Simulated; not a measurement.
# O4K2CoY, PBE: a self-consistent calculation at fixed positions

Program: an electronic-structure code (development build), plane waves with its own PAW datasets. The cell is a crystal's, with a point defect. It was generated, and needn't be a real material.

## Input

Lengths are in Å, energies in eV and positions fractional. Keys for the starting density, mixing and convergence are left out.

```yaml
crystal:
  lattice:
    - [3.725038, -0.05874, -0.08752]
    - [-0.05874, 4.139754, 0.060454]
    - [-0.181608, 0.125446, 8.385295]
  atoms:
    - { symbol: O, position: [0.743165, 0.250617, 0.000279] }
    - { symbol: O, position: [0.263259, 0.755133, 0.003764] }
    - { symbol: K, position: [0.23835, 0.256583, 0.658073] }
    - { symbol: K, position: [0.738395, 0.761928, 0.335797] }
    - { symbol: Co, position: [0.248507, 0.236116, 0.0827] }
    - { symbol: "Y", position: [0.747027, 0.742911, 0.921148] }
    - { symbol: O, position: [0.242487, 0.268124, 0.318167] }
    - { symbol: O, position: [0.744354, 0.747041, 0.682028] }
kpoints:
  mp_grid: { grid: [5, 4, 2], shift: [0.0, 0.5, 0.0] }
magnetization:
  spin_polarized: false
scf:
  occupations: { method: fermi_dirac, width: 0.0572 }
  lower_state_search: "off"
hamiltonian:
  pseudopotentials: { kind: paw }
  xc: pbe
total_charge: -1
basis:
  ecutwfc: 420
```

## Result

- Free energy: -14314.9425 eV per cell, -1789.3678 eV per atom (its zero depends on the PAW datasets)
- Energy extrapolated to zero smearing: -14314.9208 eV per cell
- Valence electrons: 71
- k-points at the start of the run: 20
- Spin: not polarised

Electrons near each atom are the smooth valence density's integral over a sphere (radii in Å: O 0.95, K 1.40, Co 1.39, Y 1.40). The spheres may overlap, only waves up to 11 Å⁻¹ are summed, and the values aren't ionic charges.

| Atom | Electrons |
|---|---|
| O 1 | 5.76 |
| O 2 | 5.84 |
| K 3 | 7.92 |
| K 4 | 7.90 |
| Co 5 | 16.92 |
| Y 6 | 9.95 |
| O 7 | 5.56 |
| O 8 | 5.68 |

Long-wave Fourier components of the smooth valence density, as its integral over the cell times exp(-iG·r), in electrons:

| h k l | d, Å | Re | Im |
|---|---|---|---|
| 0 0 1 | 8.376 | 20.8 | -3.77 |
| 0 0 2 | 4.188 | 9.05 | -6.71 |
| 0 1 0 | 4.137 | 0.58 | -6.92 |
| 0 1 1 | 3.752 | -8.08 | -6.77 |
| 1 0 0 | 3.721 | -0.58 | -7.10 |
| 0 1 -1 | 3.668 | 10.2 | -5.00 |
| 1 0 -1 | 3.458 | 8.57 | -6.23 |
| 1 0 1 | 3.346 | -9.73 | -5.79 |
| 0 1 2 | 2.986 | -16.3 | -4.75 |
| 0 1 -2 | 2.902 | 17.6 | -2.83 |
| 1 0 -2 | 2.845 | 16.4 | -3.31 |
| 1 -1 0 | 2.807 | 26.5 | 0.95 |
| 0 0 3 | 2.792 | 27.2 | -6.92 |
| 1 1 0 | 2.728 | -25.9 | -1.87 |

This state isn't known to be the ground state.
